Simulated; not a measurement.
# NiTb, PBE: a self-consistent calculation at fixed positions

Program: an electronic-structure code (development build), plane waves with its own PAW datasets. The cell is a known structure type with other elements put in, then strained and with its atoms displaced. It was generated, and needn't be a real material.

## Input

Lengths are in Å, energies in eV and positions fractional. Keys for the starting density, mixing and convergence are left out.

```yaml
crystal:
  lattice:
    - [3.415779, -0.005342, -0.014563]
    - [-0.005342, 3.456885, 0.000414]
    - [-0.014563, 0.000414, 3.397829]
  atoms:
    - { symbol: Ni, position: [0.828327, 0.91515, 0.030738] }
    - { symbol: Tb, position: [0.436554, 0.420266, 0.437801] }
kpoints:
  mp_grid: { grid: [5, 5, 5], shift: [0.0, 0.5, 0.0] }
magnetization:
  spin_polarized: false
scf:
  occupations: { method: fermi_dirac }
  lower_state_search: "off"
hamiltonian:
  pseudopotentials: { kind: paw }
  xc: pbe
basis:
  ecutwfc: 420
```

## Result

- Free energy: -15778.6901 eV per cell, -7889.3450 eV per atom (its zero depends on the PAW datasets)
- Energy extrapolated to zero smearing: -15778.2804 eV per cell
- Valence electrons: 37
- k-points at the start of the run: 63
- Spin: not polarised

Electrons near each atom are the smooth valence density's integral over a sphere (radii in Å: Ni 1.38, Tb 1.40). The spheres may overlap, only waves up to 11 Å⁻¹ are summed, and the values aren't ionic charges.

| Atom | Electrons |
|---|---|
| Ni 1 | 17.55 |
| Tb 2 | 17.03 |

Long-wave Fourier components of the smooth valence density, as its integral over the cell times exp(-iG·r), in electrons:

| h k l | d, Å | Re | Im |
|---|---|---|---|
| 0 1 0 | 3.457 | 1.24 | 1.22 |
| 1 0 0 | 3.416 | -4.96 | 7.81 |
| 0 0 1 | 3.398 | 2.40 | -7.65 |
| 1 -1 0 | 2.433 | 19.9 | 5.29 |
| 1 1 0 | 2.426 | 5.49 | 19.6 |
| 0 1 1 | 2.424 | 17.4 | 11.5 |
| 0 1 -1 | 2.423 | 18.6 | 9.07 |
| 1 0 -1 | 2.419 | 13.1 | 11.6 |
| 1 0 1 | 2.399 | 14.3 | 16.1 |
| 1 -1 -1 | 1.984 | 0.87 | 10.6 |
| 1 1 -1 | 1.980 | -9.10 | 6.31 |
| 1 -1 1 | 1.973 | 2.39 | 1.39 |
| 1 1 1 | 1.969 | -0.54 | 2.89 |
| 0 2 0 | 1.728 | 7.74 | 13.2 |

This state isn't known to be the ground state.
